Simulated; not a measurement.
# HgAg2I3Br, a composed functional: a self-consistent calculation at fixed positions

Program: an electronic-structure code (development build), plane waves with its own PAW datasets. The cell is a crystal's, with a point defect. It was generated, and needn't be a real material.

## Input

Lengths are in Å, energies in eV and positions fractional. Keys for the starting density, mixing and convergence are left out.

```yaml
crystal:
  lattice:
    - [6.105528, 0.029612, -0.005552]
    - [0.029612, 6.133134, 0.11048]
    - [-0.005552, 0.11048, 6.126091]
  atoms:
    - { symbol: Hg, position: [0.01204, 0.008222, 0.975117] }
    - { symbol: Ag, position: [0.992404, 0.510303, 0.478044] }
    - { symbol: Ag, position: [0.492376, 0.000575, 0.497451] }
    - { symbol: I, position: [0.256516, 0.243323, 0.227856] }
    - { symbol: Br, position: [0.265294, 0.697945, 0.770277] }
    - { symbol: I, position: [0.740725, 0.724763, 0.19054] }
    - { symbol: I, position: [0.703793, 0.298207, 0.771097] }
kpoints:
  mp_grid: { grid: [3, 3, 3], shift: [0.0, 0.5, 0.0] }
magnetization:
  spin_polarized: false
scf:
  occupations: { method: fermi_dirac }
  lower_state_search: "off"
hamiltonian:
  pseudopotentials: { kind: paw }
  xc: { exchange: { b88: 0.79, slater: 0.21 }, correlation: pbe }
total_charge: 1
basis:
  ecutwfc: 420
```

## Result

- Free energy: -54124.4026 eV per cell, -7732.0575 eV per atom (its zero depends on the PAW datasets)
- Energy extrapolated to zero smearing: -54124.3113 eV per cell
- Valence electrons: 115
- k-points at the start of the run: 14
- Spin: not polarised

Electrons near each atom are the smooth valence density's integral over a sphere (radii in Å: Hg 1.40, Ag 1.40, I 1.40, Br 1.40). The spheres may overlap, only waves up to 11 Å⁻¹ are summed, and the values aren't ionic charges.

| Atom | Electrons |
|---|---|
| Hg 1 | 18.55 |
| Ag 2 | 17.96 |
| Ag 3 | 17.91 |
| I 4 | 15.08 |
| Br 5 | 5.96 |
| I 6 | 15.03 |
| I 7 | 14.98 |

Long-wave Fourier components of the smooth valence density, as its integral over the cell times exp(-iG·r), in electrons:

| h k l | d, Å | Re | Im |
|---|---|---|---|
| 0 1 0 | 6.130 | 9.67 | -8.69 |
| 0 0 1 | 6.123 | -6.42 | -7.94 |
| 1 0 0 | 6.105 | 11.3 | 7.11 |
| 0 1 1 | 4.412 | 21.2 | 0.43 |
| 1 1 0 | 4.347 | -23.3 | -4.30 |
| 1 0 -1 | 4.328 | 22.8 | 5.11 |
| 1 0 1 | 4.319 | 6.34 | 0.47 |
| 1 -1 0 | 4.305 | -4.19 | -10.6 |
| 0 1 -1 | 4.256 | 6.45 | -0.31 |
| 1 1 1 | 3.586 | 35.4 | 39.1 |
| 1 -1 -1 | 3.567 | 43.2 | 31.3 |
| 1 1 -1 | 3.505 | 40.3 | -42.7 |
| 1 -1 1 | 3.478 | 47.8 | -29.1 |
| 0 2 0 | 3.065 | 7.36 | -3.13 |

This state isn't known to be the ground state.
